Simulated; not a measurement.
# Mn2As2Zn, HSE06: a self-consistent calculation at fixed positions

Program: an electronic-structure code (development build), plane waves with its own PAW datasets. The cell matches entry 1536588 of the Crystallography Open Database, at 1.045 times its volume per atom.

## Input

Lengths are in Å, energies in eV and positions fractional. Keys for the starting density, mixing and convergence are left out.

```yaml
crystal:
  lattice:
    - [4.159724, 0.0, 0.0]
    - [-2.079862, 3.602428, 0.0]
    - [0.0, 0.0, 6.669359]
  atoms:
    - { symbol: Mn, position: [0.3333, 0.6667, 0.36944], spin: 4.5 }
    - { symbol: Mn, position: [0.6667, 0.3333, 0.63056], spin: -4.5 }
    - { symbol: As, position: [0.3333, 0.6667, 0.76793], spin: 0.0 }
    - { symbol: As, position: [0.6667, 0.3333, 0.23207], spin: 0.0 }
    - { symbol: Zn, position: [0.0, 0.0, 0.0], spin: 0.0 }
kpoints:
  mp_grid: { grid: [3, 3, 2], shift: [0, 0, 0] }
magnetization:
  spin_polarized: true
scf:
  occupations: { method: gaussian, width: 0.1749 }
hamiltonian:
  pseudopotentials: { kind: paw }
  xc: hse06
basis:
  ecutwfc: 420
```

## Result

The hybrid ran on the mesh above. Its free energy and density were then corrected to a 5×5×3 mesh, by adding the change that a PBE run showed between the two meshes.

- Free energy: -20830.6999 eV per cell, -4166.1400 eV per atom (its zero depends on the PAW datasets)
- Valence electrons: 72
- k-points at the start of the run: 8
- Spin: collinear
- Total spin moment of the cell: about 0.0 μB

Electrons near each atom are the smooth valence density's integral over a sphere (radii in Å: Mn 1.40, As 1.40, Zn 1.40). The spheres may overlap, only waves up to 11 Å⁻¹ are summed, and the values aren't ionic charges. The spin moments are the program's own, from other spheres that don't overlap.

| Atom | Electrons | Spin moment, μB |
|---|---|---|
| Mn 1 | 14.07 | 4.27 |
| Mn 2 | 14.07 | -4.27 |
| As 3 | 14.26 | -0.03 |
| As 4 | 14.26 | 0.03 |
| Zn 5 | 10.86 | 0.00 |

Long-wave Fourier components of the smooth valence density, as its integral over the cell times exp(-iG·r), in electrons:

| h k l | d, Å | Re | Im |
|---|---|---|---|
| 0 0 1 | 6.669 | -4.61 | 0.00 |
| 1 0 0 | 3.602 | -13.5 | 0.00 |
| 0 1 0 | 3.602 | -13.5 | 0.00 |
| 1 -1 0 | 3.602 | -13.5 | 0.00 |
| 0 0 2 | 3.335 | -13.7 | 0.00 |
| 1 0 1 | 3.170 | 19.3 | 0.00 |
| 1 0 -1 | 3.170 | 10.1 | 0.00 |
| 0 1 1 | 3.170 | 10.1 | 0.00 |
| 0 1 -1 | 3.170 | 19.3 | 0.00 |
| 1 -1 1 | 3.170 | 10.1 | 0.00 |
| 1 -1 -1 | 3.170 | 19.3 | 0.00 |
| 0 1 2 | 2.447 | -2.38 | 0.00 |
| 0 1 -2 | 2.447 | 35.2 | 0.00 |
| 1 0 2 | 2.447 | 35.2 | 0.00 |

This state isn't known to be the ground state.
